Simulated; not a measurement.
# Bi2PbTe2Se2, PBE with spin-orbit coupling: a self-consistent calculation at fixed positions

Program: an electronic-structure code (development build), plane waves with its own PAW datasets. The cell is a known structure type with other elements put in, then strained and with its atoms displaced. It was generated, and needn't be a real material.

## Input

Lengths are in Å, energies in eV and positions fractional. Keys for the starting density, mixing and convergence are left out.

```yaml
crystal:
  lattice:
    - [2.237341, 3.853694, -0.001508]
    - [-2.228769, 3.848745, 0.009379]
    - [-0.037203, -2.553145, 14.055688]
  atoms:
    - { symbol: Bi, position: [0.576005, 0.60161, 0.745734] }
    - { symbol: Bi, position: [0.423255, 0.399406, 0.253813] }
    - { symbol: Pb, position: [0.017343, 0.997488, 0.001116] }
    - { symbol: Te, position: [0.865133, 0.868368, 0.618938] }
    - { symbol: Te, position: [0.100838, 0.148931, 0.386502] }
    - { symbol: Se, position: [0.284604, 0.327485, 0.874199] }
    - { symbol: Se, position: [0.725751, 0.699753, 0.131302] }
kpoints:
  mp_grid: { grid: [5, 5, 2], shift: [0.5, 0.0, 0.5] }
magnetization:
  noncollinear: true
  spin_orbit: true
scf:
  occupations: { method: fermi_dirac, width: 0.1 }
hamiltonian:
  pseudopotentials: { kind: paw_fr }
  xc: pbe
basis:
  ecutwfc: 420
```

## Result

- Free energy: -61727.7215 eV per cell, -8818.2459 eV per atom (its zero depends on the PAW datasets)
- Energy extrapolated to zero smearing: -61727.7141 eV per cell
- Valence electrons: 108
- k-points at the start of the run: 25
- Spin: spinor wavefunctions, with every site's spin moment under 0.01 μB

Electrons near each atom are the smooth valence density's integral over a sphere (radii in Å: Bi 1.40, Pb 1.40, Te 1.40, Se 1.40). The spheres may overlap, only waves up to 11 Å⁻¹ are summed, and the values aren't ionic charges.

| Atom | Electrons |
|---|---|
| Bi 1 | 12.70 |
| Bi 2 | 12.68 |
| Pb 3 | 11.88 |
| Te 4 | 13.99 |
| Te 5 | 13.98 |
| Se 6 | 14.91 |
| Se 7 | 14.91 |

Long-wave Fourier components of the smooth valence density, as its integral over the cell times exp(-iG·r), in electrons:

| h k l | d, Å | Re | Im |
|---|---|---|---|
| 0 0 1 | 14.058 | 11.3 | -0.08 |
| 0 0 2 | 7.029 | -12.0 | -0.28 |
| 0 0 3 | 4.686 | 6.38 | 0.08 |
| 1 0 0 | 3.850 | 3.75 | 0.88 |
| 0 1 0 | 3.846 | -1.98 | 0.26 |
| 1 1 -1 | 3.834 | 2.84 | 0.79 |
| 1 0 -1 | 3.806 | -4.52 | -0.86 |
| 0 1 -1 | 3.793 | -1.25 | 1.69 |
| 1 1 0 | 3.790 | -4.05 | 1.53 |
| 0 1 1 | 3.631 | -13.7 | 0.63 |
| 1 0 1 | 3.627 | -6.93 | -3.70 |
| 1 1 -2 | 3.615 | -5.88 | -3.73 |
| 1 0 -2 | 3.520 | -11.4 | -2.64 |
| 0 0 4 | 3.514 | -17.7 | 2.92 |

This state isn't known to be the ground state.
